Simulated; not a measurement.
# InLa, revPBE: a self-consistent calculation at fixed positions

Program: an electronic-structure code (development build), plane waves with its own PAW datasets. The cell is a known structure type with other elements put in, at an estimated volume. It was generated, and needn't be a real material.

## Input

Lengths are in Å, energies in eV and positions fractional. Keys for the starting density, mixing and convergence are left out.

```yaml
crystal:
  lattice:
    - [0.0, 3.030932, 3.030932]
    - [3.030932, 0.0, 3.030932]
    - [3.030932, 3.030932, 0.0]
  atoms:
    - { symbol: In, position: [0.0, 0.0, 0.0] }
    - { symbol: La, position: [0.5, 0.5, 0.5] }
kpoints:
  mp_grid: { grid: [5, 5, 5], shift: [0.0, 0.0, 0.0] }
magnetization:
  spin_polarized: false
scf:
  occupations: { method: fermi_dirac }
  lower_state_search: "off"
hamiltonian:
  pseudopotentials: { kind: paw }
  xc: revpbe
basis:
  ecutwfc: 420
```

## Result

- Free energy: -11860.3101 eV per cell, -5930.1550 eV per atom (its zero depends on the PAW datasets)
- Energy extrapolated to zero smearing: -11860.2468 eV per cell
- Valence electrons: 24
- k-points at the start of the run: 10
- Spin: not polarised

Electrons near each atom are the smooth valence density's integral over a sphere (radii in Å: In 1.40, La 1.40). The spheres may overlap, only waves up to 11 Å⁻¹ are summed, and the values aren't ionic charges.

| Atom | Electrons |
|---|---|
| In 1 | 11.71 |
| La 2 | 8.36 |

Long-wave Fourier components of the smooth valence density, as its integral over the cell times exp(-iG·r), in electrons:

| h k l | d, Å | Re | Im |
|---|---|---|---|
| 0 0 1 | 3.500 | 3.50 | 0.00 |
| 0 1 0 | 3.500 | 3.50 | 0.00 |
| 1 0 0 | 3.500 | 3.50 | 0.00 |
| 1 1 1 | 3.500 | 3.50 | 0.00 |
| 0 1 1 | 3.031 | 11.6 | 0.00 |
| 1 0 1 | 3.031 | 11.6 | 0.00 |
| 1 1 0 | 3.031 | 11.6 | 0.00 |
| 1 2 1 | 2.143 | 7.02 | 0.00 |
| 2 1 1 | 2.143 | 7.02 | 0.00 |
| 0 1 -1 | 2.143 | 7.02 | 0.00 |
| 1 0 -1 | 2.143 | 7.02 | 0.00 |
| 1 1 2 | 2.143 | 7.02 | 0.00 |
| 1 -1 0 | 2.143 | 7.02 | 0.00 |
| 0 1 2 | 1.828 | 3.14 | 0.00 |

This state isn't known to be the ground state.
